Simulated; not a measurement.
# PbCs2Cl6, a composed functional: a self-consistent calculation at fixed positions

Program: an electronic-structure code (development build), plane waves with its own PAW datasets. The cell is a known structure type with other elements put in, then strained and with its atoms displaced. It was generated, and needn't be a real material.

## Input

Lengths are in Å, energies in eV and positions fractional. Keys for the starting density, mixing and convergence are left out.

```yaml
crystal:
  lattice:
    - [-0.030354, 4.985456, 5.077668]
    - [5.010878, -0.009262, 5.056576]
    - [5.070057, 5.023542, -0.06844]
  atoms:
    - { symbol: Pb, position: [0.993835, 0.997902, 0.002453] }
    - { symbol: Cs, position: [0.241542, 0.245791, 0.25522] }
    - { symbol: Cs, position: [0.755585, 0.743704, 0.749951] }
    - { symbol: Cl, position: [0.760483, 0.242902, 0.245886] }
    - { symbol: Cl, position: [0.236753, 0.763784, 0.235412] }
    - { symbol: Cl, position: [0.244053, 0.757517, 0.755425] }
    - { symbol: Cl, position: [0.753124, 0.240269, 0.771414] }
    - { symbol: Cl, position: [0.233557, 0.244907, 0.757297] }
    - { symbol: Cl, position: [0.75774, 0.761221, 0.246573] }
kpoints:
  mp_grid: { grid: [2, 2, 2], shift: [0, 0, 0] }
magnetization:
  spin_polarized: false
scf:
  occupations: { method: methfessel_paxton, width: 0.1634 }
hamiltonian:
  pseudopotentials: { kind: paw }
  xc:
    exchange: pbe
    correlation: pbe
    exx: { coeff: 0.184, omega: 0.328 }
basis:
  ecutwfc: 420
```

## Result

The hybrid ran on the mesh above. Its free energy and density were then corrected to a 3×3×3 mesh, by adding the change that a PBE run showed between the two meshes.

- Free energy: -29748.9936 eV per cell, -3305.4437 eV per atom (its zero depends on the PAW datasets)
- Valence electrons: 74
- k-points at the start of the run: 8
- Spin: not polarised

Electrons near each atom are the smooth valence density's integral over a sphere (radii in Å: Pb 1.40, Cs 1.40, Cl 1.28). The spheres may overlap, only waves up to 11 Å⁻¹ are summed, and the values aren't ionic charges.

| Atom | Electrons |
|---|---|
| Pb 1 | 12.22 |
| Cs 2 | 6.70 |
| Cs 3 | 6.70 |
| Cl 4 | 6.26 |
| Cl 5 | 6.28 |
| Cl 6 | 6.25 |
| Cl 7 | 6.28 |
| Cl 8 | 6.25 |
| Cl 9 | 6.27 |

Long-wave Fourier components of the smooth valence density, as the integral over the cell of the density times exp(-iG·r), in electrons:

| h k l | d, Å | Re | Im |
|---|---|---|---|
| 0 0 1 | 5.900 | 13.3 | -0.20 |
| 1 0 0 | 5.841 | 14.0 | 0.45 |
| 0 1 0 | 5.810 | 13.3 | 0.10 |
| 1 1 1 | 5.796 | 13.5 | 0.35 |
| 1 1 0 | 5.101 | 10.1 | 0.01 |
| 0 1 1 | 5.055 | 10.0 | -0.89 |
| 1 0 1 | 5.009 | 10.2 | 0.18 |
| 1 0 -1 | 3.622 | 8.06 | 0.89 |
| 0 1 -1 | 3.591 | 8.17 | 0.66 |
| 1 1 2 | 3.568 | 8.12 | 0.53 |
| 1 2 1 | 3.559 | 7.97 | 1.16 |
| 2 1 1 | 3.557 | 8.10 | 0.19 |
| 1 -1 0 | 3.548 | 7.98 | 0.16 |
| 1 1 -1 | 3.093 | 8.02 | 0.55 |

This state isn't known to be the ground state.
